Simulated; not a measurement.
# YbH6, a composed functional: a self-consistent calculation at fixed positions

Program: an electronic-structure code (development build), plane waves with its own PAW datasets. The system is an isolated atom, molecule or cluster in a periodic box.

## Input

Lengths are in Å, energies in eV and positions fractional. Keys for the starting density, mixing and convergence are left out.

```yaml
crystal:
  lattice:
    - [14.378201, 0.0, 0.0]
    - [0.0, 14.378201, 0.0]
    - [0.0, 0.0, 14.378201]
  atoms:
    - { symbol: Yb, position: [0.5, 0.5, 0.5], spin: 1 }
    - { symbol: H, position: [0.656032511, 0.5, 0.5] }
    - { symbol: H, position: [0.5, 0.656032511, 0.5] }
    - { symbol: H, position: [0.343967489, 0.5, 0.5] }
    - { symbol: H, position: [0.5, 0.343967489, 0.5] }
    - { symbol: H, position: [0.5, 0.5, 0.656032511] }
    - { symbol: H, position: [0.5, 0.5, 0.343967489] }
kpoints:
  mp_grid: { grid: [1, 1, 1], shift: [0.0, 0.0, 0.0] }
magnetization:
  spin_polarized: true
scf:
  occupations: { method: fermi_dirac }
hamiltonian:
  pseudopotentials: { kind: paw }
  xc: { exchange: { slater: 0.19, rpbe: 0.81 }, correlation: pbe }
basis:
  ecutwfc: 420
```

## Result

- Free energy: -13830.2418 eV per cell, -1975.7488 eV per atom (its zero depends on the PAW datasets)
- Energy extrapolated to zero smearing: -13830.1325 eV per cell
- Valence electrons: 30
- k-points at the start of the run: 1
- Spin: collinear
- Total spin moment of the cell: about 4.0 μB

Electrons near each atom are the smooth valence density's integral over a sphere (radii in Å: Yb 1.40, H 0.66). The spheres may overlap, only waves up to 11 Å⁻¹ are summed, and the values aren't ionic charges. The spin moments are the program's own, from other spheres that don't overlap.

| Atom | Electrons | Spin moment, μB |
|---|---|---|
| Yb 1 | 21.89 | 0.56 |
| H 2 | 0.53 | 0.42 |
| H 3 | 0.53 | 0.42 |
| H 4 | 0.53 | 0.42 |
| H 5 | 0.53 | 0.42 |
| H 6 | 0.53 | 0.42 |
| H 7 | 0.53 | 0.42 |

Long-wave Fourier components of the smooth valence density, as its integral over the cell times exp(-iG·r), in electrons:

| h k l | d, Å | Re | Im |
|---|---|---|---|
| 0 0 1 | 14.378 | -28.4 | 0.00 |
| 0 1 0 | 14.378 | -28.4 | 0.00 |
| 1 0 0 | 14.378 | -28.4 | 0.00 |
| 0 1 1 | 10.167 | 26.9 | 0.00 |
| 0 1 -1 | 10.167 | 26.9 | 0.00 |
| 1 0 1 | 10.167 | 26.9 | 0.00 |
| 1 0 -1 | 10.167 | 26.9 | 0.00 |
| 1 1 0 | 10.167 | 26.9 | 0.00 |
| 1 -1 0 | 10.167 | 26.9 | 0.00 |
| 1 1 1 | 8.301 | -25.5 | 0.00 |
| 1 1 -1 | 8.301 | -25.5 | 0.00 |
| 1 -1 1 | 8.301 | -25.5 | 0.00 |
| 1 -1 -1 | 8.301 | -25.5 | 0.00 |
| 0 0 2 | 7.189 | 24.9 | 0.00 |

This state isn't known to be the ground state.
